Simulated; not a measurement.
# Mg4Li4N4Ca4Tl4, PBE: a self-consistent calculation at fixed positions

Program: an electronic-structure code (development build), plane waves with its own PAW datasets. The cell is a stack of two films. It was generated, and needn't be a real material.

## Input

Lengths are in Å, energies in eV and positions fractional. Keys for the starting density, mixing and convergence are left out.

```yaml
crystal:
  lattice:
    - [3.626685, 0.019823, 0.001097]
    - [0.028182, 5.187515, 0.006656]
    - [0.005647, 0.024092, 19.009545]
  atoms:
    - { symbol: Mg, position: [0.065106, 0.681536, 0.056532] }
    - { symbol: Mg, position: [0.544825, 0.218041, 0.12058] }
    - { symbol: Mg, position: [0.068608, 0.137089, 0.228059] }
    - { symbol: Mg, position: [0.525568, 0.643079, 0.291626] }
    - { symbol: Li, position: [0.040815, 0.218109, 0.02489] }
    - { symbol: Li, position: [0.567565, 0.716981, 0.138969] }
    - { symbol: Li, position: [0.063394, 0.645089, 0.203969] }
    - { symbol: Li, position: [0.550064, 0.134598, 0.309161] }
    - { symbol: "N", position: [0.067949, 0.876194, 0.129244] }
    - { symbol: "N", position: [0.609008, 0.450774, 0.036536] }
    - { symbol: "N", position: [0.088511, 0.912925, 0.300197] }
    - { symbol: "N", position: [0.574625, 0.393994, 0.207721] }
    - { symbol: Ca, position: [0.947635, 0.318655, 0.432792] }
    - { symbol: Ca, position: [0.956048, 0.811752, 0.606928] }
    - { symbol: Ca, position: [0.914071, 0.298475, 0.762843] }
    - { symbol: Ca, position: [0.917023, 0.793557, 0.914369] }
    - { symbol: Tl, position: [0.44001, 0.82454, 0.441507] }
    - { symbol: Tl, position: [0.449031, 0.338079, 0.591633] }
    - { symbol: Tl, position: [0.445354, 0.803427, 0.7524] }
    - { symbol: Tl, position: [0.447455, 0.34022, 0.916865] }
kpoints:
  mp_grid: { grid: [5, 4, 1], shift: [0.5, 0.0, 0.0] }
magnetization:
  spin_polarized: false
scf:
  occupations: { method: fermi_dirac }
  lower_state_search: "off"
hamiltonian:
  pseudopotentials: { kind: paw }
  xc: pbe
basis:
  ecutwfc: 420
```

## Result

- Free energy: -63097.5183 eV per cell, -3154.8759 eV per atom (its zero depends on the PAW datasets)
- Energy extrapolated to zero smearing: -63097.3903 eV per cell
- Valence electrons: 164
- k-points at the start of the run: 11
- Spin: not polarised

Electrons near each atom are the smooth valence density's integral over a sphere (radii in Å: Mg 1.40, Li 1.40, N 1.02, Ca 1.40, Tl 1.40). The spheres may overlap, only waves up to 11 Å⁻¹ are summed, and the values aren't ionic charges.

| Atom | Electrons |
|---|---|
| Mg 1 | 10.06 |
| Mg 2 | 9.64 |
| Mg 3 | 9.83 |
| Mg 4 | 9.30 |
| Li 5 | 3.20 |
| Li 6 | 3.68 |
| Li 7 | 3.67 |
| Li 8 | 3.21 |
| N 9 | 4.92 |
| N 10 | 4.78 |
| N 11 | 4.80 |
| N 12 | 4.88 |
| Ca 13 | 8.45 |
| Ca 14 | 8.46 |
| Ca 15 | 8.44 |
| Ca 16 | 8.51 |
| Tl 17 | 11.34 |
| Tl 18 | 11.35 |
| Tl 19 | 11.38 |
| Tl 20 | 11.43 |

Long-wave Fourier components of the smooth valence density, as its integral over the cell times exp(-iG·r), in electrons:

| h k l | d, Å | Re | Im |
|---|---|---|---|
| 0 0 1 | 19.009 | 9.05 | -13.7 |
| 0 0 2 | 9.505 | -4.60 | -8.00 |
| 0 0 3 | 6.337 | -2.88 | 1.09 |
| 0 1 0 | 5.187 | -5.70 | 2.84 |
| 0 1 1 | 5.008 | -8.07 | -7.26 |
| 0 1 -1 | 5.001 | -6.09 | 0.24 |
| 0 0 4 | 4.752 | 1.48 | 2.34 |
| 0 1 2 | 4.558 | -14.2 | 0.12 |
| 0 1 -2 | 4.548 | -5.00 | -1.83 |
| 0 1 3 | 4.019 | 3.49 | 6.00 |
| 0 1 -3 | 4.009 | -14.3 | 13.7 |
| 0 0 5 | 3.802 | -0.26 | -2.89 |
| 1 0 0 | 3.627 | -8.47 | -3.05 |
| 1 0 1 | 3.563 | 2.59 | 1.29 |

This state isn't known to be the ground state.
